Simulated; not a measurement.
# Br2B2N2H10, PBE: a self-consistent calculation at fixed positions

Program: an electronic-structure code (development build), plane waves with its own PAW datasets. The cell is a slab in vacuum. It was generated, and needn't be a real material.

## Input

Lengths are in Å, energies in eV and positions fractional. Keys for the starting density, mixing and convergence are left out.

```yaml
crystal:
  lattice:
    - [4.518456, 0.0, 0.0]
    - [-0.03725, 8.386614, 0.0]
    - [0.0, 0.0, 12.006964]
  atoms:
    - { symbol: Br, position: [0.368778, 0.156247, 0.056914] }
    - { symbol: Br, position: [0.761865, 0.6612, 0.318614] }
    - { symbol: B, position: [0.182453, 0.974458, 0.135586] }
    - { symbol: B, position: [0.934998, 0.472371, 0.24295] }
    - { symbol: "N", position: [0.978365, 0.046768, 0.22724] }
    - { symbol: "N", position: [0.154468, 0.548534, 0.149055] }
    - { symbol: H, position: [0.367736, 0.905351, 0.174412] }
    - { symbol: H, position: [0.746695, 0.40589, 0.198075] }
    - { symbol: H, position: [0.040301, 0.909594, 0.068531] }
    - { symbol: H, position: [0.06925, 0.405981, 0.309264] }
    - { symbol: H, position: [0.870096, 0.950335, 0.269689] }
    - { symbol: H, position: [0.257801, 0.45209, 0.110923] }
    - { symbol: H, position: [0.807438, 0.114116, 0.190025] }
    - { symbol: H, position: [0.31847, 0.61601, 0.182109] }
    - { symbol: H, position: [0.084023, 0.117107, 0.283436] }
    - { symbol: H, position: [0.039392, 0.614189, 0.091182] }
kpoints:
  mp_grid: { grid: [4, 2, 1], shift: [0.0, 0.5, 0.0] }
magnetization:
  spin_polarized: false
scf:
  occupations: { method: cold, width: 0.0848 }
  lower_state_search: "off"
hamiltonian:
  pseudopotentials: { kind: paw }
  xc: pbe
basis:
  ecutwfc: 420
```

## Result

- Free energy: -6810.6742 eV per cell, -425.6671 eV per atom (its zero depends on the PAW datasets)
- Energy extrapolated to zero smearing: -6810.6742 eV per cell
- Valence electrons: 40
- k-points at the start of the run: 4
- Spin: not polarised

Electrons near each atom are the smooth valence density's integral over a sphere (radii in Å: Br 1.40, B 1.15, N 1.02, H 0.66). The spheres may overlap, only waves up to 11 Å⁻¹ are summed, and the values aren't ionic charges.

| Atom | Electrons |
|---|---|
| Br 1 | 6.22 |
| Br 2 | 6.21 |
| B 3 | 3.82 |
| B 4 | 3.65 |
| N 5 | 5.54 |
| N 6 | 5.55 |
| H 7 | 0.87 |
| H 8 | 0.84 |
| H 9 | 0.83 |
| H 10 | 0.84 |
| H 11 | 0.85 |
| H 12 | 0.91 |
| H 13 | 0.88 |
| H 14 | 0.96 |
| H 15 | 0.96 |
| H 16 | 0.93 |

Long-wave Fourier components of the smooth valence density, as its integral over the cell times exp(-iG·r), in electrons:

| h k l | d, Å | Re | Im |
|---|---|---|---|
| 0 0 1 | 12.007 | 12.3 | -29.9 |
| 0 1 0 | 8.387 | 0.20 | 0.12 |
| 0 1 1 | 6.875 | 6.02 | -3.41 |
| 0 1 -1 | 6.875 | 1.81 | -6.33 |
| 0 0 2 | 6.003 | -11.4 | -11.3 |
| 0 1 2 | 4.882 | -0.93 | -6.36 |
| 0 1 -2 | 4.882 | 6.27 | -0.89 |
| 1 0 0 | 4.518 | 9.22 | -3.83 |
| 1 0 1 | 4.229 | -0.27 | -18.4 |
| 1 0 -1 | 4.229 | 0.46 | 0.62 |
| 0 2 0 | 4.193 | 9.54 | -10.1 |
| 0 0 3 | 4.002 | -2.91 | 1.20 |
| 1 -1 0 | 3.985 | 2.79 | -3.47 |
| 1 1 0 | 3.970 | -4.11 | -0.38 |

This state isn't known to be the ground state.
